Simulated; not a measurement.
# Hg2Tm2Zn2Rh6, r2SCAN: a self-consistent calculation at fixed positions

Program: an electronic-structure code (development build), plane waves with its own PAW datasets. The cell is a known structure type with other elements put in, at an estimated volume. It was generated, and needn't be a real material.

## Input

Lengths are in Å, energies in eV and positions fractional. Keys for the starting density, mixing and convergence are left out.

```yaml
crystal:
  lattice:
    - [3.639538, 0.0, 0.0]
    - [1.819769, -6.995924, 0.0]
    - [0.0, 0.0, -9.641331]
  atoms:
    - { symbol: Hg, position: [0.74493, 0.51014, 0.75] }
    - { symbol: Hg, position: [0.25507, 0.48986, 0.25] }
    - { symbol: Tm, position: [0.0, 0.0, 0.0] }
    - { symbol: Tm, position: [0.0, 0.0, 0.5] }
    - { symbol: Zn, position: [0.46039, 0.07922, 0.75] }
    - { symbol: Zn, position: [0.53961, 0.92078, 0.25] }
    - { symbol: Rh, position: [0.37837, 0.24326, 0.94548] }
    - { symbol: Rh, position: [0.62163, 0.75674, 0.44548] }
    - { symbol: Rh, position: [0.62163, 0.75674, 0.05452] }
    - { symbol: Rh, position: [0.37837, 0.24326, 0.55452] }
    - { symbol: Rh, position: [0.05891, 0.88218, 0.75] }
    - { symbol: Rh, position: [0.94109, 0.11782, 0.25] }
kpoints:
  mp_grid: { grid: [5, 3, 2], shift: [0.0, 0.5, 0.5] }
magnetization:
  spin_polarized: false
scf:
  occupations: { method: methfessel_paxton, width: 0.1807 }
hamiltonian:
  pseudopotentials: { kind: paw }
  xc: r2scan
basis:
  ecutwfc: 500
```

## Result

- Free energy: -98634.5641 eV per cell, -8219.5470 eV per atom (its zero depends on the PAW datasets)
- Energy extrapolated to zero smearing: -98634.5579 eV per cell
- Valence electrons: 212
- k-points at the start of the run: 8
- Spin: not polarised

Electrons near each atom are the smooth valence density's integral over a sphere (radii in Å: Hg 1.40, Tm 1.40, Zn 1.40, Rh 1.40). The spheres may overlap, only waves up to 11 Å⁻¹ are summed, and the values aren't ionic charges.

| Atom | Electrons |
|---|---|
| Hg 1 | 18.44 |
| Hg 2 | 18.44 |
| Tm 3 | 21.51 |
| Tm 4 | 21.51 |
| Zn 5 | 12.36 |
| Zn 6 | 12.36 |
| Rh 7 | 16.35 |
| Rh 8 | 16.35 |
| Rh 9 | 16.35 |
| Rh 10 | 16.35 |
| Rh 11 | 16.44 |
| Rh 12 | 16.44 |

Long-wave Fourier components of the smooth valence density, as its integral over the cell times exp(-iG·r), in electrons:

| h k l | d, Å | Re | Im |
|---|---|---|---|
| 0 1 0 | 6.996 | 51.1 | 0.00 |
| 0 1 1 | 5.662 | 7.96 | 0.00 |
| 0 1 -1 | 5.662 | -7.96 | 0.00 |
| 0 0 2 | 4.821 | 0.80 | 0.00 |
| 0 1 2 | 3.970 | 32.0 | 0.00 |
| 0 1 -2 | 3.970 | 32.0 | 0.00 |
| 1 0 0 | 3.522 | 3.26 | 0.00 |
| 1 1 0 | 3.522 | 3.26 | 0.00 |
| 0 2 0 | 3.498 | 26.2 | 0.00 |
| 1 0 1 | 3.308 | -3.43 | 0.00 |
| 1 0 -1 | 3.308 | 3.43 | 0.00 |
| 1 1 1 | 3.308 | 3.43 | 0.00 |
| 1 1 -1 | 3.308 | -3.43 | 0.00 |
| 0 2 1 | 3.288 | -3.23 | 0.00 |

This state isn't known to be the ground state.
